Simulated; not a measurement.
# Se6As4, PBEsol: a self-consistent calculation at fixed positions

Program: an electronic-structure code (development build), plane waves with its own PAW datasets. The cell is a known structure type with other elements put in, then strained and with its atoms displaced. It was generated, and needn't be a real material.

## Input

Lengths are in Å, energies in eV and positions fractional. Keys for the starting density, mixing and convergence are left out.

```yaml
crystal:
  lattice:
    - [0.137155, 3.900432, -0.053064]
    - [6.904407, -1.704751, -0.018307]
    - [0.898416, 0.159742, -9.278867]
  atoms:
    - { symbol: Se, position: [0.376883, 0.739042, 0.960346] }
    - { symbol: Se, position: [0.584234, 0.25117, 0.030683] }
    - { symbol: Se, position: [0.808876, 0.54483, 0.658642] }
    - { symbol: Se, position: [0.186824, 0.437179, 0.323177] }
    - { symbol: As, position: [0.619116, 0.233855, 0.555872] }
    - { symbol: As, position: [0.422, 0.773865, 0.442971] }
    - { symbol: Se, position: [0.056488, 0.075415, 0.729017] }
    - { symbol: Se, position: [0.989827, 0.927896, 0.266786] }
    - { symbol: As, position: [0.21349, 0.421819, 0.849851] }
    - { symbol: As, position: [0.812241, 0.621574, 0.13258] }
kpoints:
  mp_grid: { grid: [5, 3, 2], shift: [0.0, 0.0, 0.5] }
magnetization:
  spin_polarized: false
scf:
  occupations: { method: fermi_dirac }
  lower_state_search: "off"
hamiltonian:
  pseudopotentials: { kind: paw }
  xc: pbesol
basis:
  ecutwfc: 420
```

## Result

- Free energy: -51797.2795 eV per cell, -5179.7280 eV per atom (its zero depends on the PAW datasets)
- Energy extrapolated to zero smearing: -51797.2695 eV per cell
- Valence electrons: 156
- k-points at the start of the run: 15
- Spin: not polarised

Electrons near each atom are the smooth valence density's integral over a sphere (radii in Å: Se 1.40, As 1.40). The spheres may overlap, only waves up to 11 Å⁻¹ are summed, and the values aren't ionic charges.

| Atom | Electrons |
|---|---|
| Se 1 | 14.94 |
| Se 2 | 14.78 |
| Se 3 | 14.93 |
| Se 4 | 14.79 |
| As 5 | 13.71 |
| As 6 | 13.59 |
| Se 7 | 14.79 |
| Se 8 | 14.82 |
| As 9 | 13.80 |
| As 10 | 13.79 |

Long-wave Fourier components of the smooth valence density, as its integral over the cell times exp(-iG·r), in electrons:

| h k l | d, Å | Re | Im |
|---|---|---|---|
| 0 0 1 | 9.270 | 2.38 | 0.82 |
| 0 1 0 | 6.924 | -21.0 | 0.94 |
| 0 1 1 | 5.838 | 11.9 | 0.20 |
| 0 1 -1 | 5.297 | -25.3 | 5.26 |
| 0 0 2 | 4.635 | -1.72 | -1.28 |
| 0 1 2 | 4.046 | -12.7 | 1.63 |
| 1 0 0 | 3.814 | 2.20 | -3.95 |
| 0 1 -2 | 3.683 | 3.45 | 1.85 |
| 1 -1 0 | 3.683 | 0.20 | -2.45 |
| 1 0 1 | 3.597 | -4.04 | -6.33 |
| 0 2 0 | 3.462 | -5.47 | -0.45 |
| 1 0 -1 | 3.462 | -5.34 | -2.64 |
| 1 -1 -1 | 3.424 | 2.70 | 0.08 |
| 1 -1 1 | 3.421 | 2.55 | -3.92 |

This state isn't known to be the ground state.
